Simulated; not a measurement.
# OH2, a composed functional: a self-consistent calculation at fixed positions

Program: an electronic-structure code (development build), plane waves with its own PAW datasets. The system is an isolated atom, molecule or cluster in a periodic box.

## Input

Lengths are in Å, energies in eV and positions fractional. Keys for the starting density, mixing and convergence are left out.

```yaml
crystal:
  lattice:
    - [7.93362, 0.0, 0.0]
    - [0.0, 8.137228, 0.0]
    - [0.0, 0.0, 8.232706]
  atoms:
    - { symbol: O, position: [0.548535518, 0.537109893, 0.49718692] }
    - { symbol: H, position: [0.515731672, 0.440168033, 0.435063238] }
    - { symbol: H, position: [0.451464482, 0.559831967, 0.564936762] }
kpoints:
  mp_grid: { grid: [1, 1, 1], shift: [0.0, 0.0, 0.0] }
magnetization:
  spin_polarized: false
scf:
  occupations: { method: methfessel_paxton, width: 0.0485 }
  lower_state_search: "off"
hamiltonian:
  pseudopotentials: { kind: paw }
  xc: { exchange: r2scan, correlation: pbe }
basis:
  ecutwfc: 500
```

## Result

- Free energy: -600.5628 eV per cell, -200.1876 eV per atom (its zero depends on the PAW datasets)
- Energy extrapolated to zero smearing: -600.5628 eV per cell
- Valence electrons: 8
- k-points at the start of the run: 1
- Spin: not polarised

Electrons near each atom are the smooth valence density's integral over a sphere (radii in Å: O 0.95, H 0.66). The spheres may overlap, only waves up to 11 Å⁻¹ are summed, and the values aren't ionic charges.

| Atom | Electrons |
|---|---|
| O 1 | 5.99 |
| H 2 | 1.04 |
| H 3 | 1.06 |

Long-wave Fourier components of the smooth valence density, as its integral over the cell times exp(-iG·r), in electrons:

| h k l | d, Å | Re | Im |
|---|---|---|---|
| 0 0 1 | 8.233 | -7.49 | -0.11 |
| 0 1 0 | 8.137 | -7.33 | 1.45 |
| 1 0 0 | 7.934 | -7.25 | 1.76 |
| 0 1 1 | 5.787 | 6.79 | -1.28 |
| 0 1 -1 | 5.787 | 6.97 | -1.48 |
| 1 0 1 | 5.713 | 6.88 | -1.56 |
| 1 0 -1 | 5.713 | 6.70 | -1.79 |
| 1 1 0 | 5.681 | 6.32 | -2.93 |
| 1 -1 0 | 5.681 | 6.98 | -0.32 |
| 1 1 1 | 4.676 | -5.92 | 2.72 |
| 1 1 -1 | 4.676 | -5.93 | 2.87 |
| 1 -1 1 | 4.676 | -6.73 | 0.19 |
| 1 -1 -1 | 4.676 | -6.39 | 0.44 |
| 0 0 2 | 4.116 | 6.20 | 0.19 |

This state isn't known to be the ground state.
